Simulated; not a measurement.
# PaNa3F8, PBE: a self-consistent calculation at fixed positions

Program: an electronic-structure code (development build), plane waves with its own PAW datasets. The cell is strained, with displaced atoms. It was generated, and needn't be a real material.

## Input

Lengths are in Å, energies in eV and positions fractional. Keys for the starting density, mixing and convergence are left out.

```yaml
crystal:
  lattice:
    - [-0.011485, 5.381315, -0.010614]
    - [5.411253, -0.011485, -0.02409]
    - [2.723897, 2.695495, -5.419987]
  atoms:
    - { symbol: Pa, position: [0.975903, 0.99032, 0.996646] }
    - { symbol: Na, position: [0.217054, 0.721506, 0.526115] }
    - { symbol: Na, position: [0.784031, 0.214892, 0.485908] }
    - { symbol: Na, position: [0.477387, 0.496833, 0.040934] }
    - { symbol: F, position: [0.343211, 0.360942, 0.769493] }
    - { symbol: F, position: [0.356367, 0.877127, 0.76249] }
    - { symbol: F, position: [0.896653, 0.89951, 0.761116] }
    - { symbol: F, position: [0.85715, 0.349071, 0.773808] }
    - { symbol: F, position: [0.598758, 0.11853, 0.27255] }
    - { symbol: F, position: [0.62265, 0.635092, 0.248457] }
    - { symbol: F, position: [0.111346, 0.659056, 0.274123] }
    - { symbol: F, position: [0.110785, 0.124616, 0.238262] }
kpoints:
  mp_grid: { grid: [4, 4, 4], shift: [0.0, 0.5, 0.5] }
magnetization:
  spin_polarized: false
scf:
  occupations: { method: fermi_dirac }
  lower_state_search: "off"
hamiltonian:
  pseudopotentials: { kind: paw }
  xc: pbe
basis:
  ecutwfc: 420
```

## Result

- Free energy: -24590.6798 eV per cell, -2049.2233 eV per atom (its zero depends on the PAW datasets)
- Energy extrapolated to zero smearing: -24590.6798 eV per cell
- Valence electrons: 96
- k-points at the start of the run: 32
- Spin: not polarised

Electrons near each atom are the smooth valence density's integral over a sphere (radii in Å: Pa 1.40, Na 1.40, F 0.96). The spheres may overlap, only waves up to 11 Å⁻¹ are summed, and the values aren't ionic charges.

| Atom | Electrons |
|---|---|
| Pa 1 | 9.76 |
| Na 2 | 8.50 |
| Na 3 | 8.49 |
| Na 4 | 8.41 |
| F 5 | 6.70 |
| F 6 | 6.71 |
| F 7 | 6.80 |
| F 8 | 6.73 |
| F 9 | 6.70 |
| F 10 | 6.72 |
| F 11 | 6.71 |
| F 12 | 6.72 |

Long-wave Fourier components of the smooth valence density, as its integral over the cell times exp(-iG·r), in electrons:

| h k l | d, Å | Re | Im |
|---|---|---|---|
| 0 0 1 | 5.402 | 2.15 | -1.38 |
| 0 1 1 | 4.856 | 1.37 | 1.16 |
| 1 0 1 | 4.824 | 1.12 | 3.62 |
| 0 1 0 | 4.821 | 4.21 | -0.23 |
| 1 0 0 | 4.809 | 5.12 | -1.54 |
| 1 -1 0 | 3.824 | 0.04 | 3.08 |
| 1 1 1 | 3.808 | -0.43 | -1.49 |
| 1 -1 -1 | 3.126 | 27.4 | 1.55 |
| 1 1 2 | 3.126 | 19.0 | 1.44 |
| 1 -1 1 | 3.116 | 25.0 | -3.41 |
| 1 1 0 | 3.099 | 26.5 | 4.37 |
| 0 1 2 | 3.011 | -0.28 | 3.62 |
| 1 0 2 | 2.999 | -3.72 | 4.57 |
| 1 0 -1 | 2.988 | -6.86 | -3.63 |

This state isn't known to be the ground state.
